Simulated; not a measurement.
# MnCaS2, a composed functional: a self-consistent calculation at fixed positions

Program: an electronic-structure code (development build), plane waves with its own PAW datasets. The cell is a known structure type with other elements put in, at an estimated volume. It was generated, and needn't be a real material.

## Input

Lengths are in Å, energies in eV and positions fractional. Keys for the starting density, mixing and convergence are left out.

```yaml
crystal:
  lattice:
    - [1.740616, -3.014834, 0.0]
    - [-1.740616, 1.004941, 6.88419]
    - [-1.740616, -3.014834, 0.0]
  atoms:
    - { symbol: Mn, position: [0.0, 0.0, 0.0], spin: 4.5 }
    - { symbol: Ca, position: [0.0, 0.5, 0.5], spin: 0.0 }
    - { symbol: S, position: [0.548, 0.822, 0.726], spin: 0.0 }
    - { symbol: S, position: [0.452, 0.178, 0.274], spin: 0.0 }
kpoints:
  mp_grid: { grid: [6, 3, 6], shift: [0, 0, 0] }
magnetization:
  spin_polarized: true
scf:
  occupations: { method: gaussian, width: 0.1675 }
hamiltonian:
  pseudopotentials: { kind: paw }
  xc:
    exchange: pbe
    correlation: pbe
    exx: { coeff: 0.443, omega: 0.171 }
basis:
  ecutwfc: 420
```

## Result

- Free energy: -7527.2159 eV per cell, -1881.8040 eV per atom (its zero depends on the PAW datasets)
- Energy extrapolated to zero smearing: -7527.2159 eV per cell
- Valence electrons: 37
- k-points at the start of the run: 34
- Spin: collinear
- Total spin moment of the cell: about 5.0 μB

Electrons near each atom are the smooth valence density's integral over a sphere (radii in Å: Mn 1.40, Ca 1.40, S 1.32). The spheres may overlap, only waves up to 11 Å⁻¹ are summed, and the values aren't ionic charges. The spin moments are the program's own, from other spheres that don't overlap.

| Atom | Electrons | Spin moment, μB |
|---|---|---|
| Mn 1 | 14.61 | 4.25 |
| Ca 2 | 8.37 | 0.06 |
| S 3 | 5.62 | 0.07 |
| S 4 | 5.62 | 0.07 |

Long-wave Fourier components of the smooth valence density, as its integral over the cell times exp(-iG·r), in electrons:

| h k l | d, Å | Re | Im |
|---|---|---|---|
| 0 1 0 | 6.884 | 9.80 | 0.00 |
| 0 2 0 | 3.442 | 12.9 | 0.00 |
| 1 0 1 | 2.983 | 3.96 | 0.00 |
| 0 0 1 | 2.983 | 3.96 | 0.00 |
| 1 -1 0 | 2.983 | 3.96 | 0.00 |
| 0 1 1 | 2.894 | 10.7 | 0.00 |
| 1 0 0 | 2.894 | 10.7 | 0.00 |
| 1 -1 1 | 2.894 | 10.7 | 0.00 |
| 1 1 1 | 2.603 | 17.8 | 0.00 |
| 0 1 -1 | 2.603 | 17.8 | 0.00 |
| 1 -2 0 | 2.603 | 17.8 | 0.00 |
| 0 2 1 | 2.435 | 2.17 | 0.00 |
| 1 1 0 | 2.435 | 2.17 | 0.00 |
| 1 -2 1 | 2.435 | 2.17 | 0.00 |

This state isn't known to be the ground state.
